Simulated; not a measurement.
# Fe2Ti4O8, r2SCAN: a self-consistent calculation at fixed positions

Program: an electronic-structure code (development build), plane waves with its own PAW datasets. The cell is a known structure type with other elements put in, at an estimated volume. It was generated, and needn't be a real material.

## Input

Lengths are in Å, energies in eV and positions fractional. Keys for the starting density, mixing and convergence are left out.

```yaml
crystal:
  lattice:
    - [0.0, 4.31442154, 4.31442154]
    - [4.31442154, 0.0, 4.31442154]
    - [4.31442154, 4.31442154, 0.0]
  atoms:
    - { symbol: Fe, position: [0.0, 0.0, 0.0] }
    - { symbol: Fe, position: [0.25, 0.25, 0.25] }
    - { symbol: Ti, position: [0.625, 0.625, 0.625] }
    - { symbol: Ti, position: [0.125, 0.625, 0.625] }
    - { symbol: Ti, position: [0.625, 0.625, 0.125] }
    - { symbol: Ti, position: [0.625, 0.125, 0.625] }
    - { symbol: O, position: [0.38, 0.38, 0.38] }
    - { symbol: O, position: [0.39, 0.87, 0.87] }
    - { symbol: O, position: [0.38, 0.38, 0.86] }
    - { symbol: O, position: [0.87, 0.39, 0.87] }
    - { symbol: O, position: [0.86, 0.38, 0.38] }
    - { symbol: O, position: [0.87, 0.87, 0.87] }
    - { symbol: O, position: [0.38, 0.86, 0.38] }
    - { symbol: O, position: [0.87, 0.87, 0.39] }
kpoints:
  mp_grid: { grid: [4, 4, 4], shift: [0.0, 0.0, 0.0] }
magnetization:
  spin_polarized: false
scf:
  occupations: { method: fermi_dirac }
  lower_state_search: "off"
hamiltonian:
  pseudopotentials: { kind: paw }
  xc: r2scan
basis:
  ecutwfc: 500
```

## Result

- Free energy: -23548.3395 eV per cell, -1682.0242 eV per atom (its zero depends on the PAW datasets)
- Energy extrapolated to zero smearing: -23548.0258 eV per cell
- Valence electrons: 128
- k-points at the start of the run: 8
- Spin: not polarised

Electrons near each atom are the smooth valence density's integral over a sphere (radii in Å: Fe 1.40, Ti 1.40, O 0.95). The spheres may overlap, only waves up to 11 Å⁻¹ are summed, and the values aren't ionic charges.

| Atom | Electrons |
|---|---|
| Fe 1 | 16.01 |
| Fe 2 | 16.01 |
| Ti 3 | 11.16 |
| Ti 4 | 11.16 |
| Ti 5 | 11.16 |
| Ti 6 | 11.16 |
| O 7 | 5.73 |
| O 8 | 5.73 |
| O 9 | 5.73 |
| O 10 | 5.73 |
| O 11 | 5.73 |
| O 12 | 5.73 |
| O 13 | 5.73 |
| O 14 | 5.73 |

Long-wave Fourier components of the smooth valence density, as its integral over the cell times exp(-iG·r), in electrons:

| h k l | d, Å | Re | Im |
|---|---|---|---|
| 0 0 1 | 4.982 | -1.18 | 1.18 |
| 0 1 0 | 4.982 | -1.18 | 1.18 |
| 1 0 0 | 4.982 | -1.18 | 1.18 |
| 1 1 1 | 4.982 | -1.18 | -1.18 |
| 0 1 -1 | 3.051 | 23.2 | 0.00 |
| 1 0 -1 | 3.051 | 23.2 | 0.00 |
| 1 1 2 | 3.051 | 23.2 | 0.00 |
| 1 2 1 | 3.051 | 23.2 | 0.00 |
| 1 -1 0 | 3.051 | 23.2 | 0.00 |
| 2 1 1 | 3.051 | 23.2 | 0.00 |
| 0 1 2 | 2.602 | 19.1 | 19.1 |
| 0 2 1 | 2.602 | 19.1 | 19.1 |
| 1 0 2 | 2.602 | 19.1 | 19.1 |
| 1 1 -1 | 2.602 | 19.1 | -19.1 |

This state isn't known to be the ground state.
